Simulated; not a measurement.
# Br4Pd2, revPBE: a self-consistent calculation at fixed positions

Program: an electronic-structure code (development build), plane waves with its own PAW datasets. The cell is a known structure type with other elements put in, at an estimated volume. It was generated, and needn't be a real material.

## Input

Lengths are in Å, energies in eV and positions fractional. Keys for the starting density, mixing and convergence are left out.

```yaml
crystal:
  lattice:
    - [0.0, 0.0, 5.76701]
    - [5.79406, 0.0, 0.0]
    - [2.89703, 5.412749, -2.883505]
  atoms:
    - { symbol: Br, position: [0.11501, 0.09919, 0.23002] }
    - { symbol: Br, position: [0.88499, 0.90081, 0.76998] }
    - { symbol: Br, position: [0.38499, 0.32921, 0.76998] }
    - { symbol: Br, position: [0.61501, 0.67079, 0.23002] }
    - { symbol: Pd, position: [0.25, 0.0, 0.0] }
    - { symbol: Pd, position: [0.75, 0.0, 0.0] }
kpoints:
  mp_grid: { grid: [4, 4, 4], shift: [0.0, 0.0, 0.5] }
magnetization:
  spin_polarized: false
scf:
  occupations: { method: cold, width: 0.0329 }
  lower_state_search: "off"
hamiltonian:
  pseudopotentials: { kind: paw }
  xc: revpbe
basis:
  ecutwfc: 420
```

## Result

- Free energy: -25104.7952 eV per cell, -4184.1325 eV per atom (its zero depends on the PAW datasets)
- Energy extrapolated to zero smearing: -25104.7949 eV per cell
- Valence electrons: 64
- k-points at the start of the run: 17
- Spin: not polarised

Electrons near each atom are the smooth valence density's integral over a sphere (radii in Å: Br 1.40, Pd 1.40). The spheres may overlap, only waves up to 11 Å⁻¹ are summed, and the values aren't ionic charges.

| Atom | Electrons |
|---|---|
| Br 1 | 6.38 |
| Br 2 | 6.38 |
| Br 3 | 6.38 |
| Br 4 | 6.38 |
| Pd 5 | 17.88 |
| Pd 6 | 17.88 |

Long-wave Fourier components of the smooth valence density, as its integral over the cell times exp(-iG·r), in electrons:

| h k l | d, Å | Re | Im |
|---|---|---|---|
| 0 0 1 | 5.413 | 33.6 | 0.00 |
| 0 1 0 | 5.108 | 33.8 | 0.00 |
| 0 1 1 | 5.108 | 33.8 | 0.00 |
| 1 1 -1 | 3.262 | 12.6 | 0.00 |
| 1 -1 0 | 3.262 | 12.6 | 0.00 |
| 1 1 1 | 3.262 | -12.6 | 0.00 |
| 1 -1 -2 | 3.262 | -12.6 | 0.00 |
| 0 1 -1 | 3.063 | 21.9 | 0.00 |
| 0 1 2 | 3.063 | 21.9 | 0.00 |
| 0 2 1 | 2.897 | 13.2 | 0.00 |
| 2 0 -1 | 2.884 | -12.0 | 0.00 |
| 0 0 2 | 2.706 | 12.6 | 0.00 |
| 0 2 0 | 2.554 | 19.2 | 0.00 |
| 0 2 2 | 2.554 | 19.2 | 0.00 |

This state isn't known to be the ground state.
